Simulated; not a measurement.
# Sc4Ru4, r2SCAN: a self-consistent calculation at fixed positions

Program: an electronic-structure code (development build), plane waves with its own PAW datasets. The cell is strained, with displaced atoms. It was generated, and needn't be a real material.

## Input

Lengths are in Å, energies in eV and positions fractional. Keys for the starting density, mixing and convergence are left out.

```yaml
crystal:
  lattice:
    - [3.241488, 3.199381, -3.216268]
    - [-3.26914, 3.195778, 3.185012]
    - [3.233213, -0.029454, 3.178539]
  atoms:
    - { symbol: Sc, position: [0.24094, 0.254272, 0.514291] }
    - { symbol: Sc, position: [0.740869, 0.729926, 0.506325] }
    - { symbol: Sc, position: [0.51844, 0.998104, 0.00439] }
    - { symbol: Sc, position: [0.000204, 0.494178, 0.003405] }
    - { symbol: Ru, position: [0.981336, 0.99577, 0.983901] }
    - { symbol: Ru, position: [0.505604, 0.507473, 0.022916] }
    - { symbol: Ru, position: [0.750708, 0.258883, 0.474056] }
    - { symbol: Ru, position: [0.227254, 0.747141, 0.477417] }
kpoints:
  mp_grid: { grid: [4, 4, 4], shift: [0.5, 0.5, 0.0] }
magnetization:
  spin_polarized: false
scf:
  occupations: { method: fermi_dirac }
  lower_state_search: "off"
hamiltonian:
  pseudopotentials: { kind: paw }
  xc: r2scan
basis:
  ecutwfc: 500
```

## Result

- Free energy: -32129.3776 eV per cell, -4016.1722 eV per atom (its zero depends on the PAW datasets)
- Energy extrapolated to zero smearing: -32129.2719 eV per cell
- Valence electrons: 108
- k-points at the start of the run: 32
- Spin: not polarised

Electrons near each atom are the smooth valence density's integral over a sphere (radii in Å: Sc 1.40, Ru 1.40). The spheres may overlap, only waves up to 11 Å⁻¹ are summed, and the values aren't ionic charges.

| Atom | Electrons |
|---|---|
| Sc 1 | 9.77 |
| Sc 2 | 9.88 |
| Sc 3 | 9.82 |
| Sc 4 | 9.87 |
| Ru 5 | 15.22 |
| Ru 6 | 15.24 |
| Ru 7 | 15.25 |
| Ru 8 | 15.21 |

Long-wave Fourier components of the smooth valence density, as its integral over the cell times exp(-iG·r), in electrons:

| h k l | d, Å | Re | Im |
|---|---|---|---|
| 1 0 0 | 5.240 | 1.97 | 3.23 |
| 0 1 0 | 5.235 | -2.35 | 0.73 |
| 1 -1 0 | 4.565 | 0.08 | 0.58 |
| 0 0 1 | 4.533 | 0.14 | -3.77 |
| 0 1 -1 | 3.462 | 1.79 | -2.14 |
| 1 0 -1 | 3.430 | -2.08 | -0.14 |
| 1 0 1 | 3.427 | -1.00 | 4.85 |
| 0 1 1 | 3.393 | 2.10 | 3.26 |
| 1 -1 1 | 3.244 | 13.8 | 7.86 |
| 1 1 0 | 3.197 | 14.2 | 0.69 |
| 1 -1 -1 | 3.189 | 14.3 | -0.02 |
| 2 -1 0 | 2.749 | -1.42 | 0.64 |
| 1 -2 0 | 2.747 | -1.72 | 0.51 |
| 1 1 -1 | 2.629 | 0.04 | 4.61 |

This state isn't known to be the ground state.
